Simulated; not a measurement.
# H8Lu4, a composed functional: a self-consistent calculation at fixed positions

Program: an electronic-structure code (development build), plane waves with its own PAW datasets. The cell is a known structure type with other elements put in, at an estimated volume. It was generated, and needn't be a real material.

## Input

Lengths are in Å, energies in eV and positions fractional. Keys for the starting density, mixing and convergence are left out.

```yaml
crystal:
  lattice:
    - [5.912859, 0.0, 0.0]
    - [0.0, 3.573662, 0.0]
    - [0.0, 0.0, 6.762116]
  atoms:
    - { symbol: H, position: [0.3573, 0.25, 0.4269] }
    - { symbol: H, position: [0.1427, 0.75, 0.9269] }
    - { symbol: H, position: [0.8573, 0.25, 0.0731] }
    - { symbol: H, position: [0.6427, 0.75, 0.5731] }
    - { symbol: Lu, position: [0.2378, 0.25, 0.1071] }
    - { symbol: Lu, position: [0.2622, 0.75, 0.6071] }
    - { symbol: Lu, position: [0.7378, 0.25, 0.3929] }
    - { symbol: Lu, position: [0.7622, 0.75, 0.8929] }
    - { symbol: H, position: [0.9737, 0.25, 0.6766] }
    - { symbol: H, position: [0.5263, 0.75, 0.1766] }
    - { symbol: H, position: [0.4737, 0.25, 0.8234] }
    - { symbol: H, position: [0.0263, 0.75, 0.3234] }
kpoints:
  mp_grid: { grid: [3, 5, 3], shift: [0.5, 0.5, 0.0] }
magnetization:
  spin_polarized: false
scf:
  occupations: { method: fermi_dirac }
  lower_state_search: "off"
hamiltonian:
  pseudopotentials: { kind: paw }
  xc: { exchange: r2scan, correlation: pbe }
basis:
  ecutwfc: 500
```

## Result

- Free energy: -59099.4844 eV per cell, -4924.9570 eV per atom (its zero depends on the PAW datasets)
- Energy extrapolated to zero smearing: -59099.3877 eV per cell
- Valence electrons: 108
- k-points at the start of the run: 12
- Spin: not polarised

Electrons near each atom are the smooth valence density's integral over a sphere (radii in Å: H 0.66, Lu 1.40). The spheres may overlap, only waves up to 11 Å⁻¹ are summed, and the values aren't ionic charges.

| Atom | Electrons |
|---|---|
| H 1 | 0.69 |
| H 2 | 0.69 |
| H 3 | 0.69 |
| H 4 | 0.69 |
| Lu 5 | 22.77 |
| Lu 6 | 22.77 |
| Lu 7 | 22.77 |
| Lu 8 | 22.77 |
| H 9 | 0.61 |
| H 10 | 0.61 |
| H 11 | 0.61 |
| H 12 | 0.61 |

Long-wave Fourier components of the smooth valence density, as the integral over the cell of the density times exp(-iG·r), in electrons:

| h k l | d, Å | Re | Im |
|---|---|---|---|
| 1 0 1 | 4.451 | 5.29 | 0.00 |
| 1 0 -1 | 4.451 | 5.29 | 0.00 |
| 0 0 2 | 3.381 | 16.6 | 0.00 |
| 0 1 1 | 3.160 | -42.8 | 0.00 |
| 0 1 -1 | 3.160 | 42.8 | 0.00 |
| 2 0 0 | 2.956 | -65.0 | 0.00 |
| 1 0 2 | 2.935 | -63.6 | 0.00 |
| 1 0 -2 | 2.935 | 63.6 | 0.00 |
| 1 1 1 | 2.787 | -49.4 | 0.00 |
| 1 1 -1 | 2.787 | -49.4 | 0.00 |
| 1 -1 1 | 2.787 | 49.4 | 0.00 |
| 1 -1 -1 | 2.787 | 49.4 | 0.00 |
| 2 0 1 | 2.709 | -5.81 | 0.00 |
| 2 0 -1 | 2.709 | 5.81 | 0.00 |

This state isn't known to be the ground state.
